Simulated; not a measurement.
# DyBr6LiBa2, PBE: a self-consistent calculation at fixed positions

Program: an electronic-structure code (development build), plane waves with its own PAW datasets. The cell is a known structure type with other elements put in, at an estimated volume. It was generated, and needn't be a real material.

## Input

Lengths are in Å, energies in eV and positions fractional. Keys for the starting density, mixing and convergence are left out.

```yaml
crystal:
  lattice:
    - [0.0, 7.62864524, 0.0]
    - [7.62864524, 0.0, 0.0]
    - [3.81432312, 3.81432312, -5.46559411]
  atoms:
    - { symbol: Dy, position: [0.0, 0.0, 0.0] }
    - { symbol: Br, position: [0.2501, 0.2501, 0.4998] }
    - { symbol: Br, position: [0.7499, 0.7499, 0.5002] }
    - { symbol: Li, position: [0.5, 0.5, 0.0] }
    - { symbol: Br, position: [0.2507, 0.2507, 0.0] }
    - { symbol: Br, position: [0.2507, 0.7493, 0.0] }
    - { symbol: Br, position: [0.7493, 0.7493, 0.0] }
    - { symbol: Br, position: [0.7493, 0.2507, 0.0] }
    - { symbol: Ba, position: [0.75, 0.25, 0.5] }
    - { symbol: Ba, position: [0.25, 0.75, 0.5] }
kpoints:
  mp_grid: { grid: [3, 3, 4], shift: [0.5, 0.5, 0.5] }
magnetization:
  spin_polarized: true
scf:
  occupations: { method: fermi_dirac }
hamiltonian:
  pseudopotentials: { kind: paw }
  xc: pbe
total_charge: 2
basis:
  ecutwfc: 420
```

## Result

- Free energy: -39440.6482 eV per cell, -3944.0648 eV per atom (its zero depends on the PAW datasets)
- Energy extrapolated to zero smearing: -39440.5525 eV per cell
- Valence electrons: 83
- k-points at the start of the run: 18 (the crystal's symmetry wasn't imposed)
- Spin: collinear
- Total spin moment of the cell: about 5.0 μB

Electrons near each atom are the smooth valence density's integral over a sphere (radii in Å: Dy 1.40, Br 1.40, Li 1.40, Ba 1.40). The spheres may overlap, only waves up to 11 Å⁻¹ are summed, and the values aren't ionic charges. The spin moments are the program's own, from other spheres that don't overlap.

| Atom | Electrons | Spin moment, μB |
|---|---|---|
| Dy 1 | 17.78 | 4.85 |
| Br 2 | 6.09 | 0.01 |
| Br 3 | 6.09 | 0.01 |
| Li 4 | 2.54 | 0.00 |
| Br 5 | 6.09 | 0.01 |
| Br 6 | 6.09 | 0.01 |
| Br 7 | 6.09 | 0.01 |
| Br 8 | 6.09 | 0.01 |
| Ba 9 | 7.18 | 0.00 |
| Ba 10 | 7.18 | 0.00 |

Long-wave Fourier components of the smooth valence density, as its integral over the cell times exp(-iG·r), in electrons:

| h k l | d, Å | Re | Im |
|---|---|---|---|
| 0 1 1 | 6.256 | 14.8 | 0.00 |
| 1 0 1 | 6.256 | 14.8 | 0.00 |
| 0 1 0 | 6.256 | 14.8 | 0.00 |
| 1 0 0 | 6.256 | 14.8 | 0.00 |
| 0 0 1 | 5.466 | 16.7 | 0.00 |
| 1 -1 0 | 5.394 | 16.6 | 0.00 |
| 1 1 1 | 5.394 | 16.6 | 0.00 |
| 1 1 2 | 3.839 | 17.9 | 0.00 |
| 1 -1 1 | 3.839 | 17.9 | 0.00 |
| 1 -1 -1 | 3.839 | 17.9 | 0.00 |
| 1 1 0 | 3.839 | 17.9 | 0.00 |
| 0 2 1 | 3.814 | 17.9 | 0.00 |
| 2 0 1 | 3.814 | 17.9 | 0.00 |
| 0 1 2 | 3.288 | 11.4 | 0.00 |

This state isn't known to be the ground state. An open f shell has many self-consistent states, and a run often ends in a higher one.
